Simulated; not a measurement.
# PdHgCl6Cs2, r2SCAN: a self-consistent calculation at fixed positions

Program: an electronic-structure code (development build), plane waves with its own PAW datasets. The cell matches entry 1534699 of the Crystallography Open Database, at 0.968 times its volume per atom.

## Input

Lengths are in Å, energies in eV and positions fractional. Keys for the starting density, mixing and convergence are left out.

```yaml
crystal:
  lattice:
    - [-3.67647697, 3.67647697, 5.37917258]
    - [3.67647697, -3.67647697, 5.37917258]
    - [3.67647697, 3.67647697, -5.37917258]
  atoms:
    - { symbol: Pd, position: [0.0, 0.0, 0.0] }
    - { symbol: Hg, position: [0.5, 0.5, 0.0] }
    - { symbol: Cl, position: [0.288, 0.288, 0.0] }
    - { symbol: Cl, position: [0.712, 0.712, 0.0] }
    - { symbol: Cs, position: [0.75, 0.25, 0.5] }
    - { symbol: Cs, position: [0.25, 0.75, 0.5] }
    - { symbol: Cl, position: [0.218, 0.218, 0.436] }
    - { symbol: Cl, position: [0.218, 0.782, 0.0] }
    - { symbol: Cl, position: [0.782, 0.782, 0.564] }
    - { symbol: Cl, position: [0.782, 0.218, 0.0] }
kpoints:
  mp_grid: { grid: [3, 3, 4], shift: [0.0, 0.0, 0.0] }
magnetization:
  spin_polarized: false
scf:
  occupations: { method: fermi_dirac }
  lower_state_search: "off"
hamiltonian:
  pseudopotentials: { kind: paw }
  xc: r2scan
basis:
  ecutwfc: 500
```

## Result

- Free energy: -38700.6107 eV per cell, -3870.0611 eV per atom (its zero depends on the PAW datasets)
- Energy extrapolated to zero smearing: -38700.6106 eV per cell
- Valence electrons: 98
- k-points at the start of the run: 14
- Spin: not polarised

Electrons near each atom are the smooth valence density's integral over a sphere (radii in Å: Pd 1.40, Hg 1.40, Cl 1.28, Cs 1.40). The spheres may overlap, only waves up to 11 Å⁻¹ are summed, and the values aren't ionic charges.

| Atom | Electrons |
|---|---|
| Pd 1 | 17.53 |
| Hg 2 | 18.66 |
| Cl 3 | 6.27 |
| Cl 4 | 6.27 |
| Cs 5 | 6.67 |
| Cs 6 | 6.67 |
| Cl 7 | 6.29 |
| Cl 8 | 6.29 |
| Cl 9 | 6.29 |
| Cl 10 | 6.29 |

Long-wave Fourier components of the smooth valence density, as its integral over the cell times exp(-iG·r), in electrons:

| h k l | d, Å | Re | Im |
|---|---|---|---|
| 0 1 0 | 6.071 | 0.45 | 0.00 |
| 0 1 -1 | 6.071 | 0.45 | 0.00 |
| 1 0 0 | 6.071 | 0.45 | 0.00 |
| 1 0 -1 | 6.071 | 0.45 | 0.00 |
| 1 1 -1 | 5.379 | 32.9 | 0.00 |
| 0 0 1 | 5.199 | 32.1 | 0.00 |
| 1 -1 0 | 5.199 | 32.1 | 0.00 |
| 0 2 -1 | 3.738 | 29.0 | 0.00 |
| 1 1 0 | 3.738 | 29.0 | 0.00 |
| 1 1 -2 | 3.738 | 29.0 | 0.00 |
| 2 0 -1 | 3.738 | 29.0 | 0.00 |
| 1 -1 1 | 3.676 | 28.3 | 0.00 |
| 1 -1 -1 | 3.676 | 28.3 | 0.00 |
| 2 1 -1 | 3.223 | 7.20 | 0.00 |

This state isn't known to be the ground state.
